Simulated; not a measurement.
# FeSb8Lu2, a composed functional: a self-consistent calculation at fixed positions

Program: an electronic-structure code (development build), plane waves with its own PAW datasets. The cell is a known structure type with other elements put in, then strained and with its atoms displaced. It was generated, and needn't be a real material.

## Input

Lengths are in Å, energies in eV and positions fractional. Keys for the starting density, mixing and convergence are left out.

```yaml
crystal:
  lattice:
    - [4.648056, 0.005296, 0.02457]
    - [0.005296, 4.699841, 0.045154]
    - [0.064342, 0.118246, 11.981243]
  atoms:
    - { symbol: Fe, position: [0.990282, 0.039898, 0.006571] }
    - { symbol: Sb, position: [0.008484, 0.472028, 0.112658] }
    - { symbol: Sb, position: [0.474684, 0.014019, 0.123225] }
    - { symbol: Sb, position: [0.016747, 0.500114, 0.877145] }
    - { symbol: Sb, position: [0.525589, 0.976981, 0.881679] }
    - { symbol: Sb, position: [0.527724, 0.558253, 0.296692] }
    - { symbol: Sb, position: [0.487921, 0.461675, 0.741117] }
    - { symbol: Lu, position: [0.050427, 0.012592, 0.302333] }
    - { symbol: Lu, position: [0.99655, 0.975659, 0.660297] }
    - { symbol: Sb, position: [0.00181, 0.507128, 0.482212] }
    - { symbol: Sb, position: [0.498021, 0.979161, 0.508693] }
kpoints:
  mp_grid: { grid: [4, 4, 2], shift: [0.0, 0.5, 0.0] }
magnetization:
  spin_polarized: false
scf:
  occupations: { method: fermi_dirac, width: 0.0492 }
  lower_state_search: "off"
hamiltonian:
  pseudopotentials: { kind: paw }
  xc: { exchange: r2scan, correlation: pbe }
basis:
  ecutwfc: 500
```

## Result

- Free energy: -85955.9511 eV per cell, -7814.1774 eV per atom (its zero depends on the PAW datasets)
- Energy extrapolated to zero smearing: -85955.9178 eV per cell
- Valence electrons: 186
- k-points at the start of the run: 16
- Spin: not polarised

Electrons near each atom are the smooth valence density's integral over a sphere (radii in Å: Fe 1.40, Sb 1.40, Lu 1.40). The spheres may overlap, only waves up to 11 Å⁻¹ are summed, and the values aren't ionic charges.

| Atom | Electrons |
|---|---|
| Fe 1 | 15.86 |
| Sb 2 | 13.24 |
| Sb 3 | 13.21 |
| Sb 4 | 13.23 |
| Sb 5 | 13.19 |
| Sb 6 | 13.13 |
| Sb 7 | 13.22 |
| Lu 8 | 22.83 |
| Lu 9 | 22.80 |
| Sb 10 | 13.13 |
| Sb 11 | 13.17 |

Long-wave Fourier components of the smooth valence density, as its integral over the cell times exp(-iG·r), in electrons:

| h k l | d, Å | Re | Im |
|---|---|---|---|
| 0 0 1 | 11.979 | 3.29 | -2.97 |
| 0 0 2 | 5.989 | -6.95 | -0.51 |
| 0 1 0 | 4.699 | 32.4 | 0.15 |
| 1 0 0 | 4.648 | 31.3 | -6.19 |
| 0 1 1 | 4.404 | -1.52 | -11.3 |
| 1 0 1 | 4.349 | -4.88 | -2.29 |
| 0 1 -1 | 4.346 | 0.08 | -5.84 |
| 1 0 -1 | 4.318 | 6.48 | 4.58 |
| 0 0 3 | 3.993 | 11.2 | 5.55 |
| 0 1 2 | 3.732 | 3.58 | -16.8 |
| 1 0 2 | 3.691 | 9.91 | -3.75 |
| 0 1 -2 | 3.663 | 9.85 | 12.1 |
| 1 0 -2 | 3.653 | 9.29 | 12.5 |
| 1 1 0 | 3.308 | 6.34 | -9.64 |

This state isn't known to be the ground state.
